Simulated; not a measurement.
# Ho2, HSE06: a self-consistent calculation at fixed positions

Program: an electronic-structure code (development build), plane waves with its own PAW datasets. The cell matches entry 9010994 of the Crystallography Open Database, at 1.003 times its volume per atom.

## Input

Lengths are in Å, energies in eV and positions fractional. Keys for the starting density, mixing and convergence are left out.

```yaml
crystal:
  lattice:
    - [1.790212, 3.100735, 0.0]
    - [-1.790212, 3.100735, 0.0]
    - [0.0, 0.0, 5.620703]
  atoms:
    - { symbol: Ho, position: [0.33333, 0.33334, 0.25], spin: 4.0 }
    - { symbol: Ho, position: [0.66666, 0.66667, 0.75], spin: 4.0 }
kpoints:
  mp_grid: { grid: [6, 6, 3], shift: [0, 0, 0] }
magnetization:
  spin_polarized: true
scf:
  occupations: { method: methfessel_paxton, width: 0.0954 }
hamiltonian:
  pseudopotentials: { kind: paw }
  xc: hse06
basis:
  ecutwfc: 420
```

## Result

- Free energy: -22639.8607 eV per cell, -11319.9304 eV per atom (its zero depends on the PAW datasets)
- Energy extrapolated to zero smearing: -22639.8608 eV per cell
- Valence electrons: 42
- k-points at the start of the run: 14
- Spin: collinear
- Total spin moment of the cell: about 9.7 μB

Electrons near each atom are the smooth valence density's integral over a sphere (radii in Å: Ho 1.40). The spheres may overlap, only waves up to 11 Å⁻¹ are summed, and the values aren't ionic charges. The spin moments are the program's own, from other spheres that don't overlap.

| Atom | Electrons | Spin moment, μB |
|---|---|---|
| Ho 1 | 18.71 | 4.49 |
| Ho 2 | 18.71 | 4.49 |

Long-wave Fourier components of the smooth valence density, as its integral over the cell times exp(-iG·r), in electrons:

| h k l | d, Å | Re | Im |
|---|---|---|---|
| 1 0 0 | 3.101 | -13.5 | 0.00 |
| 0 1 0 | 3.101 | -13.5 | 0.00 |
| 1 1 0 | 3.101 | -13.5 | 0.00 |
| 0 0 2 | 2.810 | -25.4 | 0.00 |
| 0 1 1 | 2.715 | -21.4 | 0.00 |
| 0 1 -1 | 2.715 | 21.4 | 0.00 |
| 1 0 1 | 2.715 | -21.4 | 0.00 |
| 1 0 -1 | 2.715 | 21.4 | 0.00 |
| 1 1 1 | 2.715 | 21.4 | 0.00 |
| 1 1 -1 | 2.715 | -21.4 | 0.00 |
| 1 0 2 | 2.082 | 9.83 | 0.00 |
| 1 0 -2 | 2.082 | 9.83 | 0.00 |
| 0 1 2 | 2.082 | 9.83 | 0.00 |
| 0 1 -2 | 2.082 | 9.83 | 0.00 |

This state isn't known to be the ground state. A hybrid can settle in a wrong state on a partly filled d or f shell, so these values are doubtful.
